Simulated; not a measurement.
# Na2, PBEsol: a self-consistent calculation at fixed positions

Program: an electronic-structure code (development build), plane waves with its own PAW datasets. The cell is a known structure type with other elements put in, then strained and with its atoms displaced. It was generated, and needn't be a real material.

## Input

Lengths are in Å, energies in eV and positions fractional. Keys for the starting density, mixing and convergence are left out.

```yaml
crystal:
  lattice:
    - [-0.02673, 2.820954, 2.893117]
    - [2.842103, -0.029366, 2.895753]
    - [2.828811, 2.810298, -0.016074]
  atoms:
    - { symbol: Na, position: [0.031607, 0.991063, 0.01165] }
    - { symbol: Na, position: [0.486018, 0.546258, 0.510574] }
kpoints:
  mp_grid: { grid: [5, 5, 6], shift: [0.0, 0.5, 0.0] }
magnetization:
  spin_polarized: false
scf:
  occupations: { method: fermi_dirac }
  lower_state_search: "off"
hamiltonian:
  pseudopotentials: { kind: paw }
  xc: pbesol
basis:
  ecutwfc: 420
```

## Result

- Free energy: -2950.9383 eV per cell, -1475.4692 eV per atom (its zero depends on the PAW datasets)
- Energy extrapolated to zero smearing: -2950.9254 eV per cell
- Valence electrons: 18
- k-points at the start of the run: 76
- Spin: not polarised

Electrons near each atom are the smooth valence density's integral over a sphere (radii in Å: Na 1.40). The spheres may overlap, only waves up to 11 Å⁻¹ are summed, and the values aren't ionic charges.

| Atom | Electrons |
|---|---|
| Na 1 | 8.38 |
| Na 2 | 8.38 |

Long-wave Fourier components of the smooth valence density, as its integral over the cell times exp(-iG·r), in electrons:

| h k l | d, Å | Re | Im |
|---|---|---|---|
| 0 1 0 | 3.320 | 0.28 | 2.34 |
| 1 0 0 | 3.316 | -0.11 | -1.95 |
| 0 0 1 | 3.299 | 0.00 | -0.05 |
| 1 1 1 | 3.275 | 0.09 | 0.35 |
| 1 1 0 | 2.902 | 12.8 | -2.23 |
| 0 1 1 | 2.849 | 12.5 | -2.37 |
| 1 0 1 | 2.830 | 12.6 | -1.59 |
| 1 0 -1 | 2.038 | 10.7 | 0.15 |
| 0 1 -1 | 2.033 | 10.6 | -0.50 |
| 1 2 1 | 2.028 | 9.87 | -3.71 |
| 1 -1 0 | 2.022 | 10.2 | 0.63 |
| 2 1 1 | 2.020 | 10.2 | -3.13 |
| 1 1 2 | 1.994 | 10.1 | -3.26 |
| 1 2 0 | 1.746 | 0.55 | 1.84 |

This state isn't known to be the ground state.
